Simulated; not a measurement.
# TeCl3, PBE: a self-consistent calculation at fixed positions

Program: an electronic-structure code (development build), plane waves with its own PAW datasets. The system is an isolated atom, molecule or cluster in a periodic box.

## Input

Lengths are in Å, energies in eV and positions fractional. Keys for the starting density, mixing and convergence are left out.

```yaml
crystal:
  lattice:
    - [15.469368, 0.0, 0.0]
    - [0.0, 15.469368, 0.0]
    - [0.0, 0.0, 15.469368]
  atoms:
    - { symbol: Te, position: [0.5, 0.5, 0.5] }
    - { symbol: Cl, position: [0.653160545, 0.5, 0.5] }
    - { symbol: Cl, position: [0.423419728, 0.632640923, 0.5] }
    - { symbol: Cl, position: [0.423419728, 0.367359077, 0.5] }
kpoints:
  mp_grid: { grid: [1, 1, 1], shift: [0.0, 0.0, 0.0] }
magnetization:
  spin_polarized: false
scf:
  occupations: { method: fermi_dirac, width: 0.0367 }
  lower_state_search: "off"
hamiltonian:
  pseudopotentials: { kind: paw }
  xc: pbe
total_charge: 1
basis:
  ecutwfc: 420
```

## Result

- Free energy: -10211.9763 eV per cell, -2552.9941 eV per atom (its zero depends on the PAW datasets)
- Energy extrapolated to zero smearing: -10211.9762 eV per cell
- Valence electrons: 36
- k-points at the start of the run: 1
- Spin: not polarised

Electrons near each atom are the smooth valence density's integral over a sphere (radii in Å: Te 1.40, Cl 1.28). The spheres may overlap, only waves up to 11 Å⁻¹ are summed, and the values aren't ionic charges.

| Atom | Electrons |
|---|---|
| Te 1 | 13.85 |
| Cl 2 | 6.07 |
| Cl 3 | 6.07 |
| Cl 4 | 6.07 |

Long-wave Fourier components of the smooth valence density, as its integral over the cell times exp(-iG·r), in electrons:

| h k l | d, Å | Re | Im |
|---|---|---|---|
| 0 0 1 | 15.469 | -35.1 | 0.00 |
| 0 1 0 | 15.469 | -30.7 | 0.00 |
| 1 0 0 | 15.469 | -30.7 | -0.69 |
| 0 1 1 | 10.938 | 30.0 | 0.00 |
| 0 1 -1 | 10.938 | 30.0 | 0.00 |
| 1 0 1 | 10.938 | 30.0 | 0.67 |
| 1 0 -1 | 10.938 | 30.0 | 0.67 |
| 1 1 0 | 10.938 | 26.2 | -1.27 |
| 1 -1 0 | 10.938 | 26.2 | -1.27 |
| 1 1 1 | 8.931 | -25.6 | 1.23 |
| 1 1 -1 | 8.931 | -25.6 | 1.23 |
| 1 -1 1 | 8.931 | -25.6 | 1.23 |
| 1 -1 -1 | 8.931 | -25.6 | 1.23 |
| 0 0 2 | 7.735 | 32.7 | 0.00 |

This state isn't known to be the ground state.
